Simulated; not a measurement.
# IrGa3, r2SCANh: a self-consistent calculation at fixed positions

Program: an electronic-structure code (development build), plane waves with its own PAW datasets. The cell is a known structure type with other elements put in, at an estimated volume. It was generated, and needn't be a real material.

## Input

Lengths are in Å, energies in eV and positions fractional. Keys for the starting density, mixing and convergence are left out.

```yaml
crystal:
  lattice:
    - [4.03966088, 0.0, 0.0]
    - [0.0, 4.03966088, 0.0]
    - [0.0, 0.0, 4.03966088]
  atoms:
    - { symbol: Ir, position: [0.0, 0.0, 0.0], spin: 1.0 }
    - { symbol: Ga, position: [0.0, 0.5, 0.5] }
    - { symbol: Ga, position: [0.5, 0.0, 0.5] }
    - { symbol: Ga, position: [0.5, 0.5, 0.0] }
kpoints:
  mp_grid: { grid: [3, 3, 3], shift: [0, 0, 0] }
magnetization:
  spin_polarized: true
scf:
  occupations: { method: fermi_dirac }
hamiltonian:
  pseudopotentials: { kind: paw }
  xc: r2scanh
basis:
  ecutwfc: 500
```

## Result

The hybrid ran on the mesh above. Its free energy and density were then corrected to a 5×5×5 mesh, by adding the change that an r2SCAN run showed between the two meshes.

- Free energy: -23316.1509 eV per cell, -5829.0377 eV per atom (its zero depends on the PAW datasets)
- Valence electrons: 56
- k-points at the start of the run: 4
- Spin: collinear
- Total spin moment of the cell: about 0.9 μB

Electrons near each atom are the smooth valence density's integral over a sphere (radii in Å: Ir 1.40, Ga 1.40). The spheres may overlap, only waves up to 11 Å⁻¹ are summed, and the values aren't ionic charges. The spin moments are the program's own, from other spheres that don't overlap.

| Atom | Electrons | Spin moment, μB |
|---|---|---|
| Ir 1 | 15.71 | 0.29 |
| Ga 2 | 11.86 | 0.12 |
| Ga 3 | 11.86 | 0.12 |
| Ga 4 | 11.86 | 0.12 |

Long-wave Fourier components of the smooth valence density, as its integral over the cell times exp(-iG·r), in electrons:

| h k l | d, Å | Re | Im |
|---|---|---|---|
| 0 0 1 | 4.040 | 2.21 | 0.00 |
| 0 1 0 | 4.040 | 2.21 | 0.00 |
| 1 0 0 | 4.040 | 2.21 | 0.00 |
| 0 1 1 | 2.857 | 0.70 | 0.00 |
| 0 1 -1 | 2.857 | 0.70 | 0.00 |
| 1 0 1 | 2.857 | 0.70 | 0.00 |
| 1 0 -1 | 2.857 | 0.70 | 0.00 |
| 1 1 0 | 2.857 | 0.70 | 0.00 |
| 1 -1 0 | 2.857 | 0.70 | 0.00 |
| 1 1 1 | 2.332 | 30.5 | 0.00 |
| 1 1 -1 | 2.332 | 30.5 | 0.00 |
| 1 -1 1 | 2.332 | 30.5 | 0.00 |
| 1 -1 -1 | 2.332 | 30.5 | 0.00 |
| 0 0 2 | 2.020 | 26.7 | 0.00 |

This state isn't known to be the ground state.
